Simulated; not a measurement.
# F10Li4Rh2, a composed functional: a self-consistent calculation at fixed positions

Program: an electronic-structure code (development build), plane waves with its own PAW datasets. The cell is a known structure type with other elements put in, at an estimated volume. It was generated, and needn't be a real material.

## Input

Lengths are in Å, energies in eV and positions fractional. Keys for the starting density, mixing and convergence are left out.

```yaml
crystal:
  lattice:
    - [0.0, 4.931656, 0.0]
    - [4.991457, -2.465828, 0.0]
    - [2.788608, 0.0, -6.836682]
  atoms:
    - { symbol: F, position: [0.2098, 0.0, 0.75] }
    - { symbol: F, position: [0.7902, 0.0, 0.25] }
    - { symbol: F, position: [0.0256, 0.3544, 0.8544] }
    - { symbol: F, position: [0.6712, 0.6456, 0.6456] }
    - { symbol: F, position: [0.9744, 0.6456, 0.1456] }
    - { symbol: F, position: [0.3288, 0.3544, 0.3544] }
    - { symbol: Li, position: [0.6477, 0.277, 0.7507] }
    - { symbol: Li, position: [0.3707, 0.723, 0.7493] }
    - { symbol: Li, position: [0.3523, 0.723, 0.2493] }
    - { symbol: Li, position: [0.6293, 0.277, 0.2507] }
    - { symbol: Rh, position: [0.0, 0.0, 0.0] }
    - { symbol: Rh, position: [0.0, 0.0, 0.5] }
    - { symbol: F, position: [0.3941, 0.1732, 0.0442] }
    - { symbol: F, position: [0.2209, 0.8268, 0.4558] }
    - { symbol: F, position: [0.6059, 0.8268, 0.9558] }
    - { symbol: F, position: [0.7791, 0.1732, 0.5442] }
kpoints:
  mp_grid: { grid: [4, 4, 3], shift: [0.0, 0.0, 0.5] }
magnetization:
  spin_polarized: false
scf:
  occupations: { method: fermi_dirac }
  lower_state_search: "off"
hamiltonian:
  pseudopotentials: { kind: paw }
  xc: { exchange: r2scan, correlation: pbe }
basis:
  ecutwfc: 500
```

## Result

- Free energy: -21757.3942 eV per cell, -1359.8371 eV per atom (its zero depends on the PAW datasets)
- Energy extrapolated to zero smearing: -21757.3922 eV per cell
- Valence electrons: 116
- k-points at the start of the run: 17
- Spin: not polarised

Electrons near each atom are the smooth valence density's integral over a sphere (radii in Å: F 0.96, Li 1.40, Rh 1.40). The spheres may overlap, only waves up to 11 Å⁻¹ are summed, and the values aren't ionic charges.

| Atom | Electrons |
|---|---|
| F 1 | 6.74 |
| F 2 | 6.74 |
| F 3 | 6.85 |
| F 4 | 6.85 |
| F 5 | 6.85 |
| F 6 | 6.85 |
| Li 7 | 3.46 |
| Li 8 | 3.46 |
| Li 9 | 3.46 |
| Li 10 | 3.46 |
| Rh 11 | 17.32 |
| Rh 12 | 17.32 |
| F 13 | 6.85 |
| F 14 | 6.85 |
| F 15 | 6.85 |
| F 16 | 6.85 |

Long-wave Fourier components of the smooth valence density, as its integral over the cell times exp(-iG·r), in electrons:

| h k l | d, Å | Re | Im |
|---|---|---|---|
| 0 1 0 | 4.622 | 34.2 | 0.00 |
| 1 0 0 | 4.351 | 22.6 | 0.00 |
| 1 -1 0 | 4.351 | 22.6 | 0.00 |
| 1 0 1 | 4.008 | -1.51 | 0.00 |
| 1 -1 -1 | 4.008 | 1.51 | 0.00 |
| 0 1 2 | 3.438 | 32.9 | 0.00 |
| 0 0 2 | 3.418 | 17.6 | 0.00 |
| 1 0 -1 | 3.407 | 0.52 | 0.00 |
| 1 -1 1 | 3.407 | -0.52 | 0.00 |
| 1 0 2 | 2.955 | 28.8 | 0.00 |
| 1 -1 -2 | 2.955 | 28.8 | 0.00 |
| 1 1 1 | 2.753 | 3.15 | 0.00 |
| 1 -2 -1 | 2.753 | -3.15 | 0.00 |
| 1 1 0 | 2.613 | 15.9 | 0.00 |

This state isn't known to be the ground state.
